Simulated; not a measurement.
# Rh11CoP8Mg2, r2SCAN +U: a self-consistent calculation at fixed positions

Program: an electronic-structure code (development build), plane waves with its own PAW datasets. The cell is a crystal's, with a point defect. It was generated, and needn't be a real material.

## Input

Lengths are in Å, energies in eV and positions fractional. Keys for the starting density, mixing and convergence are left out.

```yaml
crystal:
  lattice:
    - [3.619127, 6.218956, 0.044647]
    - [-3.61375, 6.241661, 3.696142]
    - [-0.021047, 0.063771, 7.26095]
  atoms:
    - { symbol: Rh, position: [0.177485, 0.618453, 0.443552], spin: 1.0 }
    - { symbol: Rh, position: [0.194299, 0.626196, 0.941396], spin: 1.0 }
    - { symbol: Rh, position: [0.616759, 0.200033, 0.155952], spin: 1.0 }
    - { symbol: Rh, position: [0.606372, 0.206314, 0.635059], spin: 1.0 }
    - { symbol: Rh, position: [0.193438, 0.181156, 0.158947], spin: 1.0 }
    - { symbol: Rh, position: [0.198418, 0.187386, 0.650598], spin: 1.0 }
    - { symbol: Rh, position: [0.538236, 0.904556, 0.053595], spin: 1.0 }
    - { symbol: Rh, position: [0.546001, 0.917727, 0.553157], spin: 1.0 }
    - { symbol: Rh, position: [0.919163, 0.539683, 0.235444], spin: 1.0 }
    - { symbol: Rh, position: [0.925966, 0.546108, 0.735329], spin: 1.0 }
    - { symbol: Co, position: [0.556427, 0.521208, 0.250138], spin: 3.0 }
    - { symbol: Rh, position: [0.526498, 0.549655, 0.735485], spin: 1.0 }
    - { symbol: P, position: [0.338776, 0.334054, 0.330529] }
    - { symbol: P, position: [0.316596, 0.343895, 0.837791] }
    - { symbol: Mg, position: [0.989604, 0.997431, 0.004718] }
    - { symbol: Mg, position: [0.991962, 0.013562, 0.506704] }
    - { symbol: P, position: [0.818917, 0.362385, 0.056769] }
    - { symbol: P, position: [0.806847, 0.37842, 0.571679] }
    - { symbol: P, position: [0.364984, 0.810791, 0.344707] }
    - { symbol: P, position: [0.382447, 0.810881, 0.841429] }
    - { symbol: P, position: [0.817102, 0.818249, 0.326304] }
    - { symbol: P, position: [0.799873, 0.844284, 0.815519] }
kpoints:
  mp_grid: { grid: [3, 3, 3], shift: [0.5, 0.5, 0.0] }
magnetization:
  spin_polarized: true
scf:
  occupations: { method: fermi_dirac }
hamiltonian:
  pseudopotentials: { kind: paw }
  xc: r2scan
  hubbard:
    projectors: all-electron-ortho-atomic
    sites:
      - { species: Co, l: d, u_eff: 6.47 }
      - { species: Rh, l: d, u_eff: 1.98 }
basis:
  ecutwfc: 500
```

## Result

- Free energy: -85624.2779 eV per cell, -3892.0126 eV per atom (its zero depends on the PAW datasets)
- Energy extrapolated to zero smearing: -85624.1191 eV per cell
- Valence electrons: 264
- k-points at the start of the run: 14
- Spin: collinear

Electrons near each atom are the smooth valence density's integral over a sphere (radii in Å: Rh 1.40, Co 1.39, P 1.39, Mg 1.40). The spheres may overlap, only waves up to 11 Å⁻¹ are summed, and the values aren't ionic charges. The spin moments are the program's own, from other spheres that don't overlap.

| Atom | Electrons | Spin moment, μB |
|---|---|---|
| Rh 1 | 16.56 | 0.00 |
| Rh 2 | 16.49 | 0.01 |
| Rh 3 | 16.53 | 0.00 |
| Rh 4 | 16.61 | 0.00 |
| Rh 5 | 16.51 | 0.00 |
| Rh 6 | 16.44 | 0.01 |
| Rh 7 | 16.45 | 0.01 |
| Rh 8 | 16.53 | -0.01 |
| Rh 9 | 16.37 | 0.11 |
| Rh 10 | 16.47 | -0.01 |
| Co 11 | 16.60 | 1.88 |
| Rh 12 | 16.51 | -0.01 |
| P 13 | 4.84 | 0.00 |
| P 14 | 4.77 | 0.00 |
| Mg 15 | 8.82 | 0.00 |
| Mg 16 | 8.82 | 0.00 |
| P 17 | 4.94 | -0.02 |
| P 18 | 4.82 | -0.03 |
| P 19 | 4.88 | -0.01 |
| P 20 | 5.01 | 0.00 |
| P 21 | 4.95 | 0.00 |
| P 22 | 4.95 | 0.00 |

Long-wave Fourier components of the smooth valence density, as its integral over the cell times exp(-iG·r), in electrons:

| h k l | d, Å | Re | Im |
|---|---|---|---|
| 0 1 1 | 6.313 | -2.95 | 3.76 |
| 1 0 0 | 6.252 | -18.7 | -3.69 |
| 0 1 0 | 6.237 | -19.3 | -3.64 |
| 0 0 1 | 6.237 | -3.73 | -1.60 |
| 1 1 0 | 6.214 | -15.2 | 4.56 |
| 1 1 1 | 5.143 | 0.03 | -4.11 |
| 1 0 -1 | 5.079 | -2.64 | -1.18 |
| 1 2 1 | 3.977 | -1.38 | 1.37 |
| 1 -1 -1 | 3.967 | 5.52 | 2.79 |
| 1 0 1 | 3.958 | 5.12 | -0.63 |
| 1 1 -1 | 3.910 | 3.30 | -0.53 |
| 0 2 1 | 3.630 | 0.78 | 1.20 |
| 0 1 2 | 3.630 | 6.50 | -12.0 |
| 1 -1 0 | 3.611 | -12.2 | -3.10 |

This state isn't known to be the ground state.
